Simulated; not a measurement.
# P2Pd2K2C6, PBE: a self-consistent calculation at fixed positions

Program: an electronic-structure code (development build), plane waves with its own PAW datasets. The cell is a known structure type with other elements put in, at an estimated volume. It was generated, and needn't be a real material.

## Input

Lengths are in Å, energies in eV and positions fractional. Keys for the starting density, mixing and convergence are left out.

```yaml
crystal:
  lattice:
    - [0.0, 3.758369, 0.0]
    - [6.267695, -1.879184, 0.0]
    - [1.780204, 0.0, -6.79347]
  atoms:
    - { symbol: P, position: [0.65042, 0.30084, 0.92179] }
    - { symbol: P, position: [0.34958, 0.69916, 0.07821] }
    - { symbol: Pd, position: [0.00683, 0.01366, 0.22095] }
    - { symbol: Pd, position: [0.99317, 0.98634, 0.77905] }
    - { symbol: K, position: [0.35682, 0.71364, 0.5643] }
    - { symbol: K, position: [0.64318, 0.28636, 0.4357] }
    - { symbol: C, position: [0.8305, 0.661, 0.8701] }
    - { symbol: C, position: [0.1695, 0.339, 0.1299] }
    - { symbol: C, position: [0.4943, 0.9886, 0.804] }
    - { symbol: C, position: [0.5057, 0.0114, 0.196] }
    - { symbol: C, position: [0.1525, 0.305, 0.7239] }
    - { symbol: C, position: [0.8475, 0.695, 0.2761] }
kpoints:
  mp_grid: { grid: [5, 3, 3], shift: [0.0, 0.0, 0.0] }
magnetization:
  spin_polarized: false
scf:
  occupations: { method: fermi_dirac }
  lower_state_search: "off"
hamiltonian:
  pseudopotentials: { kind: paw }
  xc: pbe
basis:
  ecutwfc: 420
```

## Result

- Free energy: -20016.6926 eV per cell, -1668.0577 eV per atom (its zero depends on the PAW datasets)
- Energy extrapolated to zero smearing: -20016.5990 eV per cell
- Valence electrons: 88
- k-points at the start of the run: 23
- Spin: not polarised

Electrons near each atom are the smooth valence density's integral over a sphere (radii in Å: P 1.39, Pd 1.40, K 1.40, C 1.06). The spheres may overlap, only waves up to 11 Å⁻¹ are summed, and the values aren't ionic charges.

| Atom | Electrons |
|---|---|
| P 1 | 4.40 |
| P 2 | 4.40 |
| Pd 3 | 18.36 |
| Pd 4 | 18.36 |
| K 5 | 8.03 |
| K 6 | 8.03 |
| C 7 | 3.47 |
| C 8 | 3.47 |
| C 9 | 3.84 |
| C 10 | 3.84 |
| C 11 | 3.52 |
| C 12 | 3.52 |

Long-wave Fourier components of the smooth valence density, as its integral over the cell times exp(-iG·r), in electrons:

| h k l | d, Å | Re | Im |
|---|---|---|---|
| 0 0 1 | 6.793 | 4.75 | 0.00 |
| 0 1 0 | 6.063 | 26.9 | 0.00 |
| 0 1 1 | 5.230 | 3.43 | 0.00 |
| 0 1 -1 | 4.043 | 9.50 | 0.00 |
| 1 0 0 | 3.590 | 16.5 | 0.00 |
| 1 -1 0 | 3.590 | 16.5 | 0.00 |
| 0 0 2 | 3.397 | -22.8 | 0.00 |
| 0 1 2 | 3.347 | -23.6 | 0.00 |
| 1 0 1 | 3.277 | 10.1 | 0.00 |
| 1 -1 -1 | 3.277 | 10.1 | 0.00 |
| 1 0 -1 | 3.080 | 5.96 | 0.00 |
| 1 -1 1 | 3.080 | 5.95 | 0.00 |
| 0 2 1 | 3.073 | 7.25 | 0.00 |
| 0 2 0 | 3.031 | 10.3 | 0.00 |

This state isn't known to be the ground state.
